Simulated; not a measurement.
# C2Tl2O8, a composed functional: a self-consistent calculation at fixed positions

Program: an electronic-structure code (development build), plane waves with its own PAW datasets. The cell is disordered. It was generated, and needn't be a real material.

## Input

Lengths are in Å, energies in eV and positions fractional. Keys for the starting density, mixing and convergence are left out.

```yaml
crystal:
  lattice:
    - [5.18688, -0.522786, -0.691241]
    - [-0.153019, 5.360826, -0.566049]
    - [-0.524777, 0.520527, 4.921786]
  atoms:
    - { symbol: C, position: [0.953476, 0.361327, 0.048183] }
    - { symbol: C, position: [0.989591, 0.236222, 0.618638] }
    - { symbol: Tl, position: [0.410618, 0.823604, 0.890166] }
    - { symbol: Tl, position: [0.463968, 0.331317, 0.1732] }
    - { symbol: O, position: [0.170853, 0.66593, 0.267861] }
    - { symbol: O, position: [0.667345, 0.367993, 0.691985] }
    - { symbol: O, position: [0.478832, 0.916697, 0.41664] }
    - { symbol: O, position: [0.803589, 0.033204, 0.266941] }
    - { symbol: O, position: [0.965616, 0.677184, 0.546352] }
    - { symbol: O, position: [0.305962, 0.45036, 0.578111] }
    - { symbol: O, position: [0.824924, 0.919893, 0.738228] }
    - { symbol: O, position: [0.079597, 0.98467, 0.096738] }
kpoints:
  mp_grid: { grid: [4, 4, 4], shift: [0.0, 0.0, 0.5] }
magnetization:
  spin_polarized: false
scf:
  occupations: { method: gaussian, width: 0.0204 }
  lower_state_search: "off"
hamiltonian:
  pseudopotentials: { kind: paw }
  xc: { exchange: { rpbe: 0.79, rpw86: 0.21 }, correlation: pbe }
basis:
  ecutwfc: 420
```

## Result

- Free energy: -27973.0370 eV per cell, -2331.0864 eV per atom (its zero depends on the PAW datasets)
- Energy extrapolated to zero smearing: -27973.0362 eV per cell
- Valence electrons: 82
- k-points at the start of the run: 32
- Spin: not polarised

Electrons near each atom are the smooth valence density's integral over a sphere (radii in Å: C 1.06, Tl 1.40, O 0.95). The spheres may overlap, only waves up to 11 Å⁻¹ are summed, and the values aren't ionic charges.

| Atom | Electrons |
|---|---|
| C 1 | 3.02 |
| C 2 | 3.00 |
| Tl 3 | 11.15 |
| Tl 4 | 11.21 |
| O 5 | 5.28 |
| O 6 | 5.34 |
| O 7 | 5.33 |
| O 8 | 5.31 |
| O 9 | 5.24 |
| O 10 | 5.36 |
| O 11 | 5.27 |
| O 12 | 5.31 |

Long-wave Fourier components of the smooth valence density, as its integral over the cell times exp(-iG·r), in electrons:

| h k l | d, Å | Re | Im |
|---|---|---|---|
| 0 1 0 | 5.356 | 3.90 | 3.17 |
| 1 0 0 | 5.065 | -5.41 | -3.81 |
| 0 0 1 | 4.824 | -0.65 | -3.19 |
| 1 0 -1 | 4.021 | 2.36 | -4.55 |
| 1 -1 0 | 3.913 | -4.10 | 3.49 |
| 0 1 -1 | 3.631 | 10.9 | 0.69 |
| 0 1 1 | 3.540 | 1.43 | -3.78 |
| 1 1 0 | 3.484 | 9.43 | 10.3 |
| 1 -1 -1 | 3.331 | 4.96 | -0.94 |
| 1 0 1 | 3.131 | -8.97 | -3.26 |
| 1 1 -1 | 3.112 | -2.73 | -6.95 |
| 1 -1 1 | 2.813 | -1.08 | -1.68 |
| 0 2 0 | 2.678 | 1.21 | 17.1 |
| 1 1 1 | 2.605 | 14.4 | -10.6 |

This state isn't known to be the ground state.
